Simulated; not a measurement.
# Ag3Sr3As3, a composed functional: a self-consistent calculation at fixed positions

Program: an electronic-structure code (development build), plane waves with its own PAW datasets. The cell is a known structure type with other elements put in, at an estimated volume. It was generated, and needn't be a real material.

## Input

Lengths are in Å, energies in eV and positions fractional. Keys for the starting density, mixing and convergence are left out.

```yaml
crystal:
  lattice:
    - [7.329806, 0.0, 0.0]
    - [-3.664903, 6.347801, 0.0]
    - [0.0, 0.0, 4.344568]
  atoms:
    - { symbol: Ag, position: [0.2492, 0.0, 0.0] }
    - { symbol: Ag, position: [0.7508, 0.7508, 0.0] }
    - { symbol: Ag, position: [0.0, 0.2492, 0.0] }
    - { symbol: Sr, position: [0.5854, 0.0, 0.5] }
    - { symbol: Sr, position: [0.4146, 0.4146, 0.5] }
    - { symbol: Sr, position: [0.0, 0.5854, 0.5] }
    - { symbol: As, position: [0.3333, 0.6667, 0.0] }
    - { symbol: As, position: [0.6667, 0.3333, 0.0] }
    - { symbol: As, position: [0.0, 0.0, 0.5] }
kpoints:
  mp_grid: { grid: [3, 3, 4], shift: [0.0, 0.0, 0.5] }
magnetization:
  spin_polarized: false
scf:
  occupations: { method: gaussian, width: 0.0725 }
  lower_state_search: "off"
hamiltonian:
  pseudopotentials: { kind: paw }
  xc: { exchange: rpbe, correlation: pbe }
basis:
  ecutwfc: 420
```

## Result

- Free energy: -48040.8366 eV per cell, -5337.8707 eV per atom (its zero depends on the PAW datasets)
- Energy extrapolated to zero smearing: -48040.8366 eV per cell
- Valence electrons: 132
- k-points at the start of the run: 8
- Spin: not polarised

Electrons near each atom are the smooth valence density's integral over a sphere (radii in Å: Ag 1.40, Sr 1.40, As 1.40). The spheres may overlap, only waves up to 11 Å⁻¹ are summed, and the values aren't ionic charges.

| Atom | Electrons |
|---|---|
| Ag 1 | 18.05 |
| Ag 2 | 18.05 |
| Ag 3 | 18.05 |
| Sr 4 | 8.14 |
| Sr 5 | 8.14 |
| Sr 6 | 8.14 |
| As 7 | 14.17 |
| As 8 | 14.17 |
| As 9 | 14.08 |

Long-wave Fourier components of the smooth valence density, as the integral over the cell of the density times exp(-iG·r), in electrons:

| h k l | d, Å | Re | Im |
|---|---|---|---|
| 0 1 0 | 6.348 | 11.5 | 0.00 |
| 1 0 0 | 6.348 | 11.5 | 0.00 |
| 1 -1 0 | 6.348 | 11.5 | 0.00 |
| 0 0 1 | 4.345 | 39.0 | 0.00 |
| 1 1 0 | 3.665 | 12.9 | -17.6 |
| 2 -1 0 | 3.665 | 12.9 | 17.6 |
| 1 -2 0 | 3.665 | 12.9 | -17.6 |
| 0 1 1 | 3.585 | -4.19 | 0.00 |
| 0 1 -1 | 3.585 | -4.19 | 0.00 |
| 1 0 1 | 3.585 | -4.19 | 0.00 |
| 1 0 -1 | 3.585 | -4.19 | 0.00 |
| 1 -1 1 | 3.585 | -4.20 | 0.00 |
| 1 -1 -1 | 3.585 | -4.20 | 0.00 |
| 0 2 0 | 3.174 | -3.60 | 0.00 |

This state isn't known to be the ground state.
